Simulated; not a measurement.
# Y2F2O2, PBE: a self-consistent calculation at fixed positions

Program: an electronic-structure code (development build), plane waves with its own PAW datasets. The cell is strained, with displaced atoms. It was generated, and needn't be a real material.

## Input

Lengths are in Å, energies in eV and positions fractional. Keys for the starting density, mixing and convergence are left out.

```yaml
crystal:
  lattice:
    - [3.780945, 0.000772, 0.018399]
    - [-1.889804, 3.271871, 0.00629]
    - [-1.859738, 1.120027, 6.155731]
  atoms:
    - { symbol: "Y", position: [0.24422, 0.777796, 0.720248] }
    - { symbol: "Y", position: [0.741909, 0.222228, 0.28499] }
    - { symbol: F, position: [0.353051, 0.615948, 0.112679] }
    - { symbol: F, position: [0.618821, 0.370617, 0.87389] }
    - { symbol: O, position: [0.143525, 0.909033, 0.34692] }
    - { symbol: O, position: [0.899304, 0.105812, 0.657793] }
kpoints:
  mp_grid: { grid: [6, 6, 3], shift: [0.0, 0.0, 0.0] }
magnetization:
  spin_polarized: false
scf:
  occupations: { method: fermi_dirac }
  lower_state_search: "off"
hamiltonian:
  pseudopotentials: { kind: paw }
  xc: pbe
basis:
  ecutwfc: 420
```

## Result

- Free energy: -10461.0438 eV per cell, -1743.5073 eV per atom (its zero depends on the PAW datasets)
- Energy extrapolated to zero smearing: -10461.0438 eV per cell
- Valence electrons: 48
- k-points at the start of the run: 56
- Spin: not polarised

Electrons near each atom are the smooth valence density's integral over a sphere (radii in Å: Y 1.40, F 0.96, O 0.95). The spheres may overlap, only waves up to 11 Å⁻¹ are summed, and the values aren't ionic charges.

| Atom | Electrons |
|---|---|
| Y 1 | 9.10 |
| Y 2 | 9.09 |
| F 3 | 6.76 |
| F 4 | 6.76 |
| O 5 | 5.79 |
| O 6 | 5.79 |

Long-wave Fourier components of the smooth valence density, as its integral over the cell times exp(-iG·r), in electrons:

| h k l | d, Å | Re | Im |
|---|---|---|---|
| 0 0 1 | 6.159 | -0.23 | 0.59 |
| 1 0 0 | 3.231 | -0.81 | -1.64 |
| 1 -1 -1 | 3.221 | -0.80 | -0.52 |
| 0 1 0 | 3.217 | 1.67 | -0.72 |
| 0 1 1 | 3.094 | -11.3 | 0.12 |
| 1 -1 0 | 3.089 | -9.47 | -0.62 |
| 0 0 2 | 3.080 | -12.7 | 0.49 |
| 1 0 -1 | 3.073 | -8.88 | -0.80 |
| 1 0 1 | 2.688 | -9.42 | 0.14 |
| 1 -1 -2 | 2.666 | -9.70 | 1.57 |
| 0 1 -1 | 2.658 | -9.70 | 0.39 |
| 0 1 2 | 2.462 | 1.61 | 1.23 |
| 1 -1 1 | 2.455 | 2.22 | 1.38 |
| 1 0 -2 | 2.435 | 2.93 | 1.02 |

This state isn't known to be the ground state.
